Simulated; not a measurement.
# Sm2Si4Ru4, r2SCAN +U: a self-consistent calculation at fixed positions

Program: an electronic-structure code (development build), plane waves with its own PAW datasets. The cell matches entry 1538169 of the Crystallography Open Database, at 0.988 times its volume per atom.

## Input

Lengths are in Å, energies in eV and positions fractional. Keys for the starting density, mixing and convergence are left out.

```yaml
crystal:
  lattice:
    - [-2.07698044, 2.07698044, 4.81031857]
    - [4.15396088, -4.15396088, 9.62063714]
    - [2.07698044, 2.07698044, -4.81031857]
  atoms:
    - { symbol: Sm, position: [0.0, 0.0, 0.0], spin: 5.0 }
    - { symbol: Sm, position: [0.0, 0.5, 0.0], spin: 5.0 }
    - { symbol: Si, position: [0.375, 0.1875, 0.0] }
    - { symbol: Si, position: [0.375, 0.6875, 0.0] }
    - { symbol: Si, position: [0.625, 0.3125, 0.0] }
    - { symbol: Si, position: [0.625, 0.8125, 0.0] }
    - { symbol: Ru, position: [0.75, 0.125, 0.5], spin: 2.0 }
    - { symbol: Ru, position: [0.75, 0.625, 0.5], spin: 2.0 }
    - { symbol: Ru, position: [0.25, 0.375, 0.5], spin: 2.0 }
    - { symbol: Ru, position: [0.25, 0.875, 0.5], spin: 2.0 }
kpoints:
  mp_grid: { grid: [5, 3, 6], shift: [0.0, 0.5, 0.0] }
magnetization:
  spin_polarized: true
scf:
  occupations: { method: fermi_dirac }
  lower_state_search: full
hamiltonian:
  pseudopotentials: { kind: paw }
  xc: r2scan
  hubbard:
    projectors: all-electron-ortho-atomic
    sites: [{ species: Sm, l: f, u_eff: 4.25 }]
basis:
  ecutwfc: 500
```

## Result

- Free energy: -42642.6883 eV per cell, -4264.2688 eV per atom (its zero depends on the PAW datasets)
- Energy extrapolated to zero smearing: -42642.5809 eV per cell
- Valence electrons: 112
- k-points at the start of the run: 46 (the crystal's symmetry wasn't imposed)
- Spin: collinear
- Total spin moment of the cell: about 10.6 μB

Electrons near each atom are the smooth valence density's integral over a sphere (radii in Å: Sm 1.40, Si 1.40, Ru 1.40). The spheres may overlap, only waves up to 11 Å⁻¹ are summed, and the values aren't ionic charges. The spin moments are the program's own, from other spheres that don't overlap.

| Atom | Electrons | Spin moment, μB |
|---|---|---|
| Sm 1 | 13.62 | 5.20 |
| Sm 2 | 13.62 | 5.20 |
| Si 3 | 3.99 | -0.01 |
| Si 4 | 3.99 | -0.01 |
| Si 5 | 3.99 | -0.01 |
| Si 6 | 3.99 | -0.01 |
| Ru 7 | 15.47 | -0.03 |
| Ru 8 | 15.47 | -0.03 |
| Ru 9 | 15.47 | -0.03 |
| Ru 10 | 15.47 | -0.03 |

Long-wave Fourier components of the smooth valence density, as its integral over the cell times exp(-iG·r), in electrons:

| h k l | d, Å | Re | Im |
|---|---|---|---|
| 1 2 -1 | 4.810 | -28.2 | 0.00 |
| 0 2 0 | 3.814 | 15.8 | 0.00 |
| 0 2 -1 | 3.814 | 15.8 | 0.00 |
| 1 0 0 | 3.814 | 15.8 | 0.00 |
| 1 0 -1 | 3.814 | 15.8 | 0.00 |
| 0 0 1 | 2.937 | -17.1 | 0.00 |
| 1 -2 0 | 2.937 | -17.1 | 0.00 |
| 1 4 -2 | 2.538 | 16.0 | 0.00 |
| 1 4 -1 | 2.538 | 16.0 | 0.00 |
| 2 2 -2 | 2.538 | 16.0 | 0.00 |
| 2 2 -1 | 2.538 | 16.0 | 0.00 |
| 0 4 -1 | 2.507 | 45.9 | 0.00 |
| 1 2 0 | 2.507 | 45.9 | 0.00 |
| 1 2 -2 | 2.507 | 46.0 | 0.00 |

This state isn't known to be the ground state. An open f shell has many self-consistent states, and a run often ends in a higher one.
